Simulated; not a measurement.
# B4N4, PBE: a self-consistent calculation at fixed positions

Program: an electronic-structure code (development build), plane waves with its own PAW datasets. The cell is disordered. It was generated, and needn't be a real material.

## Input

Lengths are in Å, energies in eV and positions fractional. Keys for the starting density, mixing and convergence are left out.

```yaml
crystal:
  lattice:
    - [3.890671, -0.059474, -0.222034]
    - [0.317255, 4.645836, -0.050191]
    - [-0.520142, -0.4382, 4.151166]
  atoms:
    - { symbol: B, position: [0.098074, 0.456044, 0.600918] }
    - { symbol: B, position: [0.539761, 0.782073, 0.951072] }
    - { symbol: B, position: [0.854553, 0.125815, 0.832295] }
    - { symbol: B, position: [0.552904, 0.565016, 0.394168] }
    - { symbol: "N", position: [0.18893, 0.890827, 0.53431] }
    - { symbol: "N", position: [0.775621, 0.11691, 0.319145] }
    - { symbol: "N", position: [0.376272, 0.25176, 0.994393] }
    - { symbol: "N", position: [0.073356, 0.656383, 0.086793] }
kpoints:
  mp_grid: { grid: [5, 4, 5], shift: [0.5, 0.0, 0.0] }
magnetization:
  spin_polarized: false
scf:
  occupations: { method: fermi_dirac }
  lower_state_search: "off"
hamiltonian:
  pseudopotentials: { kind: paw }
  xc: pbe
basis:
  ecutwfc: 420
```

## Result

- Free energy: -2137.6141 eV per cell, -267.2018 eV per atom (its zero depends on the PAW datasets)
- Energy extrapolated to zero smearing: -2137.5508 eV per cell
- Valence electrons: 32
- k-points at the start of the run: 51
- Spin: not polarised

Electrons near each atom are the smooth valence density's integral over a sphere (radii in Å: B 1.15, N 1.02). The spheres may overlap, only waves up to 11 Å⁻¹ are summed, and the values aren't ionic charges.

| Atom | Electrons |
|---|---|
| B 1 | 2.25 |
| B 2 | 2.22 |
| B 3 | 2.17 |
| B 4 | 2.26 |
| N 5 | 4.40 |
| N 6 | 4.42 |
| N 7 | 4.43 |
| N 8 | 4.39 |

Long-wave Fourier components of the smooth valence density, as its integral over the cell times exp(-iG·r), in electrons:

| h k l | d, Å | Re | Im |
|---|---|---|---|
| 0 1 0 | 4.619 | 1.98 | -0.05 |
| 0 0 1 | 4.112 | 1.47 | -2.60 |
| 1 0 0 | 3.833 | 1.89 | -2.82 |
| 0 1 -1 | 3.264 | -2.61 | -1.60 |
| 1 0 -1 | 3.082 | -4.50 | -0.69 |
| 1 1 0 | 2.998 | 2.98 | 4.67 |
| 0 1 1 | 2.909 | -2.74 | -1.40 |
| 1 -1 0 | 2.904 | -2.79 | -1.10 |
| 1 1 -1 | 2.708 | -8.43 | 6.35 |
| 1 0 1 | 2.589 | 0.85 | -1.45 |
| 1 -1 -1 | 2.440 | 0.32 | -2.44 |
| 0 2 0 | 2.310 | -2.22 | -2.75 |
| 1 -1 1 | 2.309 | 1.98 | 0.65 |
| 1 1 1 | 2.211 | -2.12 | 2.58 |

This state isn't known to be the ground state.
